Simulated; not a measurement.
# Mg2Si, r2SCAN: a self-consistent calculation at fixed positions

Program: an electronic-structure code (development build), plane waves with its own PAW datasets. The cell matches entry 1538127 of the Crystallography Open Database, at 1.059 times its volume per atom.

## Input

Lengths are in Å, energies in eV and positions fractional. Keys for the starting density, mixing and convergence are left out.

```yaml
crystal:
  lattice:
    - [0.0, 3.229685, 3.229685]
    - [3.229685, 0.0, 3.229685]
    - [3.229685, 3.229685, 0.0]
  atoms:
    - { symbol: Mg, position: [0.25, 0.25, 0.25] }
    - { symbol: Mg, position: [0.75, 0.75, 0.75] }
    - { symbol: Si, position: [0.0, 0.0, 0.0] }
kpoints:
  mp_grid: { grid: [5, 5, 5], shift: [0.0, 0.0, 0.0] }
magnetization:
  spin_polarized: false
scf:
  occupations: { method: fermi_dirac }
  lower_state_search: "off"
hamiltonian:
  pseudopotentials: { kind: paw }
  xc: r2scan
basis:
  ecutwfc: 500
```

## Result

- Free energy: -4492.4084 eV per cell, -1497.4695 eV per atom (its zero depends on the PAW datasets)
- Energy extrapolated to zero smearing: -4492.4070 eV per cell
- Valence electrons: 24
- k-points at the start of the run: 10
- Spin: not polarised

Electrons near each atom are the smooth valence density's integral over a sphere (radii in Å: Mg 1.40, Si 1.40). The spheres may overlap, only waves up to 11 Å⁻¹ are summed, and the values aren't ionic charges.

| Atom | Electrons |
|---|---|
| Mg 1 | 8.86 |
| Mg 2 | 8.86 |
| Si 3 | 3.32 |

Long-wave Fourier components of the smooth valence density, as its integral over the cell times exp(-iG·r), in electrons:

| h k l | d, Å | Re | Im |
|---|---|---|---|
| 0 0 1 | 3.729 | 1.89 | 0.00 |
| 0 1 0 | 3.729 | 1.89 | 0.00 |
| 1 0 0 | 3.729 | 1.89 | 0.00 |
| 1 1 1 | 3.729 | 1.89 | 0.00 |
| 0 1 1 | 3.230 | -13.2 | 0.00 |
| 1 0 1 | 3.230 | -13.2 | 0.00 |
| 1 1 0 | 3.230 | -13.2 | 0.00 |
| 0 1 -1 | 2.284 | 12.6 | 0.00 |
| 1 0 -1 | 2.284 | 12.6 | 0.00 |
| 1 1 2 | 2.284 | 12.6 | 0.00 |
| 1 2 1 | 2.284 | 12.6 | 0.00 |
| 1 -1 0 | 2.284 | 12.6 | 0.00 |
| 2 1 1 | 2.284 | 12.6 | 0.00 |
| 1 1 -1 | 1.948 | -0.15 | 0.00 |

This state isn't known to be the ground state.
